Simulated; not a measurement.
# Ga2Mn3Dy3, a composed functional: a self-consistent calculation at fixed positions

Program: an electronic-structure code (development build), plane waves with its own PAW datasets. The cell is a crystal's, with a point defect. It was generated, and needn't be a real material.

## Input

Lengths are in Å, energies in eV and positions fractional. Keys for the starting density, mixing and convergence are left out.

```yaml
crystal:
  lattice:
    - [6.903144, 0.027657, 0.004111]
    - [-3.42762, 5.990041, -0.011285]
    - [0.00251, -0.006506, 4.197122]
  atoms:
    - { symbol: Ga, position: [0.343283, 0.648651, 0.995825] }
    - { symbol: Ga, position: [0.722015, 0.352327, 0.991213] }
    - { symbol: Mn, position: [0.253819, 0.992535, 0.044782] }
    - { symbol: Mn, position: [0.779723, 0.766904, 0.980257] }
    - { symbol: Mn, position: [0.049841, 0.254994, 0.954973] }
    - { symbol: Dy, position: [0.564117, 0.976154, 0.482819] }
    - { symbol: Dy, position: [0.412185, 0.411618, 0.496812] }
    - { symbol: Dy, position: [0.996543, 0.564606, 0.489288] }
kpoints:
  mp_grid: { grid: [3, 3, 4], shift: [0.5, 0.5, 0.0] }
magnetization:
  spin_polarized: false
scf:
  occupations: { method: fermi_dirac }
  lower_state_search: "off"
hamiltonian:
  pseudopotentials: { kind: paw }
  xc: { exchange: rpbe, correlation: pbe }
basis:
  ecutwfc: 420
```

## Result

- Free energy: -51123.1964 eV per cell, -6390.3996 eV per atom (its zero depends on the PAW datasets)
- Energy extrapolated to zero smearing: -51121.9892 eV per cell
- Valence electrons: 131
- k-points at the start of the run: 19
- Spin: not polarised

Electrons near each atom are the smooth valence density's integral over a sphere (radii in Å: Ga 1.40, Mn 1.40, Dy 1.40). The spheres may overlap, only waves up to 11 Å⁻¹ are summed, and the values aren't ionic charges.

| Atom | Electrons |
|---|---|
| Ga 1 | 12.30 |
| Ga 2 | 12.17 |
| Mn 3 | 14.14 |
| Mn 4 | 14.13 |
| Mn 5 | 14.26 |
| Dy 6 | 17.92 |
| Dy 7 | 17.93 |
| Dy 8 | 17.98 |

Long-wave Fourier components of the smooth valence density, as its integral over the cell times exp(-iG·r), in electrons:

| h k l | d, Å | Re | Im |
|---|---|---|---|
| 1 0 0 | 6.005 | -6.86 | -4.60 |
| 0 1 0 | 6.004 | -13.0 | 0.91 |
| 1 -1 0 | 5.964 | -8.90 | 2.73 |
| 0 0 1 | 4.197 | 11.0 | -0.61 |
| 1 1 0 | 3.475 | -16.0 | -1.50 |
| 2 -1 0 | 3.451 | -0.47 | -11.0 |
| 1 -2 0 | 3.451 | -5.88 | 3.02 |
| 0 1 -1 | 3.445 | 8.14 | 4.60 |
| 1 0 -1 | 3.441 | 18.9 | -3.90 |
| 1 0 1 | 3.439 | 12.2 | 3.61 |
| 1 -1 1 | 3.437 | 8.24 | 3.20 |
| 0 1 1 | 3.435 | 13.3 | -3.30 |
| 1 -1 -1 | 3.428 | 19.1 | -4.53 |
| 2 0 0 | 3.003 | 3.49 | 6.17 |

This state isn't known to be the ground state.
